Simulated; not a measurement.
# As3Sn4, PBE: a self-consistent calculation at fixed positions

Program: an electronic-structure code (development build), plane waves with its own PAW datasets. The cell matches entry 1010003 of the Crystallography Open Database, at 1.026 times its volume per atom.

## Input

Lengths are in Å, energies in eV and positions fractional. Keys for the starting density, mixing and convergence are left out.

```yaml
crystal:
  lattice:
    - [0.687641, -4.061276, 0.0]
    - [0.0, 2.088848, -3.550145]
    - [12.336946, 0.0, 0.0]
  atoms:
    - { symbol: As, position: [0.0, 0.0, 0.0] }
    - { symbol: Sn, position: [0.7142, 0.8571, 0.4287] }
    - { symbol: Sn, position: [0.2858, 0.1429, 0.5713] }
    - { symbol: Sn, position: [0.4286, 0.7143, 0.8571] }
    - { symbol: Sn, position: [0.5714, 0.2857, 0.1429] }
    - { symbol: As, position: [0.1428, 0.5714, 0.2858] }
    - { symbol: As, position: [0.8572, 0.4286, 0.7142] }
kpoints:
  mp_grid: { grid: [5, 5, 2], shift: [0.5, 0.0, 0.5] }
magnetization:
  spin_polarized: false
scf:
  occupations: { method: fermi_dirac }
  lower_state_search: "off"
hamiltonian:
  pseudopotentials: { kind: paw }
  xc: pbe
basis:
  ecutwfc: 420
```

## Result

- Free energy: -38665.3336 eV per cell, -5523.6191 eV per atom (its zero depends on the PAW datasets)
- Energy extrapolated to zero smearing: -38665.2862 eV per cell
- Valence electrons: 101
- k-points at the start of the run: 15
- Spin: not polarised

Electrons near each atom are the smooth valence density's integral over a sphere (radii in Å: As 1.40, Sn 1.40). The spheres may overlap, only waves up to 11 Å⁻¹ are summed, and the values aren't ionic charges.

| Atom | Electrons |
|---|---|
| As 1 | 13.94 |
| Sn 2 | 12.21 |
| Sn 3 | 12.21 |
| Sn 4 | 12.10 |
| Sn 5 | 12.10 |
| As 6 | 13.92 |
| As 7 | 13.92 |

Long-wave Fourier components of the smooth valence density, as its integral over the cell times exp(-iG·r), in electrons:

| h k l | d, Å | Re | Im |
|---|---|---|---|
| 0 0 1 | 12.106 | 0.60 | 0.00 |
| 0 0 2 | 6.053 | -1.13 | 0.00 |
| 0 0 3 | 4.035 | 4.01 | 0.00 |
| 0 1 0 | 3.550 | -1.47 | 0.00 |
| 1 0 1 | 3.550 | -1.47 | 0.00 |
| 1 -1 0 | 3.550 | -1.47 | 0.00 |
| 0 1 1 | 3.500 | 4.19 | 0.00 |
| 1 -1 1 | 3.500 | 4.19 | 0.00 |
| 1 0 0 | 3.500 | 4.22 | 0.00 |
| 0 1 -1 | 3.320 | 1.06 | 0.00 |
| 1 0 2 | 3.320 | 1.06 | 0.00 |
| 1 -1 -1 | 3.320 | 1.06 | 0.00 |
| 0 1 2 | 3.202 | 4.33 | 0.00 |
| 1 -1 2 | 3.202 | 4.33 | 0.00 |

This state isn't known to be the ground state.
